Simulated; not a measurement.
# Co2O4H2, PBE: a self-consistent calculation at fixed positions

Program: an electronic-structure code (development build), plane waves with its own PAW datasets. The cell is disordered. It was generated, and needn't be a real material.

## Input

Lengths are in Å, energies in eV and positions fractional. Keys for the starting density, mixing and convergence are left out.

```yaml
crystal:
  lattice:
    - [3.679558, 0.449082, -0.576303]
    - [0.328512, 4.108069, 0.194687]
    - [-0.289002, -0.55375, 4.191417]
  atoms:
    - { symbol: Co, position: [0.957245, 0.549192, 0.445862] }
    - { symbol: Co, position: [0.332462, 0.976853, 0.280926] }
    - { symbol: O, position: [0.105917, 0.08066, 0.753693] }
    - { symbol: O, position: [0.939114, 0.693744, 0.953671] }
    - { symbol: O, position: [0.461695, 0.721205, 0.747518] }
    - { symbol: O, position: [0.636728, 0.146503, 0.950553] }
    - { symbol: H, position: [0.827396, 0.103557, 0.365891] }
    - { symbol: H, position: [0.510917, 0.347309, 0.566733] }
kpoints:
  mp_grid: { grid: [5, 5, 5], shift: [0.5, 0.0, 0.0] }
magnetization:
  spin_polarized: false
scf:
  occupations: { method: fermi_dirac }
  lower_state_search: "off"
hamiltonian:
  pseudopotentials: { kind: paw }
  xc: pbe
basis:
  ecutwfc: 420
```

## Result

- Free energy: -12535.0583 eV per cell, -1566.8823 eV per atom (its zero depends on the PAW datasets)
- Energy extrapolated to zero smearing: -12534.8910 eV per cell
- Valence electrons: 60
- k-points at the start of the run: 63
- Spin: not polarised

Electrons near each atom are the smooth valence density's integral over a sphere (radii in Å: Co 1.39, O 0.95, H 0.66). The spheres may overlap, only waves up to 11 Å⁻¹ are summed, and the values aren't ionic charges.

| Atom | Electrons |
|---|---|
| Co 1 | 16.38 |
| Co 2 | 16.45 |
| O 3 | 5.36 |
| O 4 | 5.41 |
| O 5 | 5.41 |
| O 6 | 5.33 |
| H 7 | 0.54 |
| H 8 | 0.51 |

Long-wave Fourier components of the smooth valence density, as the integral over the cell of the density times exp(-iG·r), in electrons:

| h k l | d, Å | Re | Im |
|---|---|---|---|
| 0 0 1 | 4.115 | -7.64 | -5.97 |
| 0 1 0 | 4.046 | 5.37 | 8.38 |
| 1 0 0 | 3.591 | 6.43 | -6.21 |
| 1 0 -1 | 3.064 | -1.57 | 2.11 |
| 0 1 -1 | 2.954 | 9.10 | 2.52 |
| 1 1 0 | 2.954 | -14.6 | -10.7 |
| 0 1 1 | 2.820 | 10.3 | -7.87 |
| 1 1 -1 | 2.692 | 15.0 | -2.93 |
| 1 -1 0 | 2.479 | -16.3 | -15.7 |
| 1 0 1 | 2.449 | -13.9 | 3.80 |
| 1 -1 -1 | 2.252 | 17.8 | -8.01 |
| 1 1 1 | 2.186 | 3.58 | 15.6 |
| 0 0 2 | 2.058 | -2.24 | 13.6 |
| 0 2 0 | 2.023 | 12.8 | -11.2 |

This state isn't known to be the ground state. Spin polarisation was switched off, and a magnetic state may lie much lower.
